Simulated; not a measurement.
# PBrNi2, a composed functional: a self-consistent calculation at fixed positions

Program: an electronic-structure code (development build), plane waves with its own PAW datasets. The cell is a known structure type with other elements put in, then strained and with its atoms displaced. It was generated, and needn't be a real material.

## Input

Lengths are in Å, energies in eV and positions fractional. Keys for the starting density, mixing and convergence are left out.

```yaml
crystal:
  lattice:
    - [1.885392, 3.24359, 0.122481]
    - [-1.86742, 3.233214, 0.036057]
    - [-1.732138, 1.223898, 6.280727]
  atoms:
    - { symbol: P, position: [0.501901, 0.003166, 0.499148] }
    - { symbol: Br, position: [0.005599, 0.997992, 0.001902] }
    - { symbol: Ni, position: [0.254034, 0.526212, 0.719548] }
    - { symbol: Ni, position: [0.750266, 0.473593, 0.272834] }
kpoints:
  mp_grid: { grid: [6, 6, 3], shift: [0.0, 0.0, 0.0] }
magnetization:
  spin_polarized: false
scf:
  occupations: { method: fermi_dirac, width: 0.0184 }
  lower_state_search: "off"
hamiltonian:
  pseudopotentials: { kind: paw }
  xc: { exchange: r2scan, correlation: pbe }
basis:
  ecutwfc: 500
```

## Result

- Free energy: -15239.8501 eV per cell, -3809.9625 eV per atom (its zero depends on the PAW datasets)
- Energy extrapolated to zero smearing: -15239.8466 eV per cell
- Valence electrons: 48
- k-points at the start of the run: 56
- Spin: not polarised

Electrons near each atom are the smooth valence density's integral over a sphere (radii in Å: P 1.39, Br 1.40, Ni 1.38). The spheres may overlap, only waves up to 11 Å⁻¹ are summed, and the values aren't ionic charges.

| Atom | Electrons |
|---|---|
| P 1 | 4.31 |
| Br 2 | 6.11 |
| Ni 3 | 17.17 |
| Ni 4 | 17.18 |

Long-wave Fourier components of the smooth valence density, as its integral over the cell times exp(-iG·r), in electrons:

| h k l | d, Å | Re | Im |
|---|---|---|---|
| 0 0 1 | 6.287 | -3.89 | -0.22 |
| 1 0 0 | 3.237 | 0.85 | -0.08 |
| 0 1 1 | 3.184 | 1.25 | 0.03 |
| 1 1 0 | 3.164 | 6.12 | -0.07 |
| 0 0 2 | 3.143 | -21.1 | -1.31 |
| 1 1 1 | 3.107 | -22.7 | -0.47 |
| 0 1 0 | 3.078 | -22.3 | -0.02 |
| 1 0 -1 | 3.014 | -22.2 | 0.91 |
| 1 0 1 | 2.759 | 29.5 | 0.15 |
| 0 1 2 | 2.651 | 28.5 | 1.19 |
| 1 1 -1 | 2.610 | 26.9 | -0.94 |
| 1 1 2 | 2.516 | 4.86 | 0.08 |
| 0 1 -1 | 2.476 | 8.98 | -0.12 |
| 1 0 -2 | 2.389 | 9.08 | -0.51 |

This state isn't known to be the ground state.
